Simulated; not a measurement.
# F8Na2Au2, r2SCAN: a self-consistent calculation at fixed positions

Program: an electronic-structure code (development build), plane waves with its own PAW datasets. The cell matches entry 1510141 of the Crystallography Open Database, at 0.977 times its volume per atom.

## Input

Lengths are in Å, energies in eV and positions fractional. Keys for the starting density, mixing and convergence are left out.

```yaml
crystal:
  lattice:
    - [0.0, 5.596097, 0.0]
    - [5.596097, 0.0, 0.0]
    - [2.798048, 2.798048, -5.204172]
  atoms:
    - { symbol: F, position: [0.812, 0.312, 0.73] }
    - { symbol: F, position: [0.312, 0.458, 0.73] }
    - { symbol: F, position: [0.458, 0.958, 0.73] }
    - { symbol: F, position: [0.958, 0.812, 0.73] }
    - { symbol: F, position: [0.688, 0.542, 0.27] }
    - { symbol: F, position: [0.188, 0.688, 0.27] }
    - { symbol: F, position: [0.042, 0.188, 0.27] }
    - { symbol: F, position: [0.542, 0.042, 0.27] }
    - { symbol: Na, position: [0.25, 0.25, 0.5] }
    - { symbol: Na, position: [0.75, 0.75, 0.5] }
    - { symbol: Au, position: [0.5, 0.0, 0.0] }
    - { symbol: Au, position: [0.0, 0.5, 0.0] }
kpoints:
  mp_grid: { grid: [4, 4, 4], shift: [0.0, 0.0, 0.5] }
magnetization:
  spin_polarized: false
scf:
  occupations: { method: fermi_dirac, width: 0.0315 }
  lower_state_search: "off"
hamiltonian:
  pseudopotentials: { kind: paw }
  xc: r2scan
basis:
  ecutwfc: 500
```

## Result

- Free energy: -35781.8638 eV per cell, -2981.8220 eV per atom (its zero depends on the PAW datasets)
- Energy extrapolated to zero smearing: -35781.8638 eV per cell
- Valence electrons: 112
- k-points at the start of the run: 11
- Spin: not polarised

Electrons near each atom are the smooth valence density's integral over a sphere (radii in Å: F 0.96, Na 1.40, Au 1.40). The spheres may overlap, only waves up to 11 Å⁻¹ are summed, and the values aren't ionic charges.

| Atom | Electrons |
|---|---|
| F 1 | 6.70 |
| F 2 | 6.70 |
| F 3 | 6.70 |
| F 4 | 6.70 |
| F 5 | 6.70 |
| F 6 | 6.70 |
| F 7 | 6.70 |
| F 8 | 6.70 |
| Na 9 | 8.34 |
| Na 10 | 8.34 |
| Au 11 | 17.96 |
| Au 12 | 17.96 |

Long-wave Fourier components of the smooth valence density, as the integral over the cell of the density times exp(-iG·r), in electrons:

| h k l | d, Å | Re | Im |
|---|---|---|---|
| 0 0 1 | 5.204 | 9.05 | 0.00 |
| 1 1 1 | 3.957 | -22.7 | 0.00 |
| 1 -1 0 | 3.957 | -22.7 | 0.00 |
| 1 1 2 | 3.150 | -36.5 | 0.00 |
| 1 1 0 | 3.150 | -36.5 | 0.00 |
| 1 -1 1 | 3.150 | -36.5 | 0.00 |
| 1 -1 -1 | 3.150 | -36.5 | 0.00 |
| 0 2 1 | 2.798 | 8.98 | 0.00 |
| 2 0 1 | 2.798 | 8.98 | 0.00 |
| 0 0 2 | 2.602 | -5.97 | 0.00 |
| 0 2 0 | 2.464 | 9.51 | 0.00 |
| 0 2 2 | 2.464 | 9.51 | 0.00 |
| 2 0 0 | 2.464 | 9.51 | 0.00 |
| 2 0 2 | 2.464 | 9.51 | 0.00 |

This state isn't known to be the ground state.
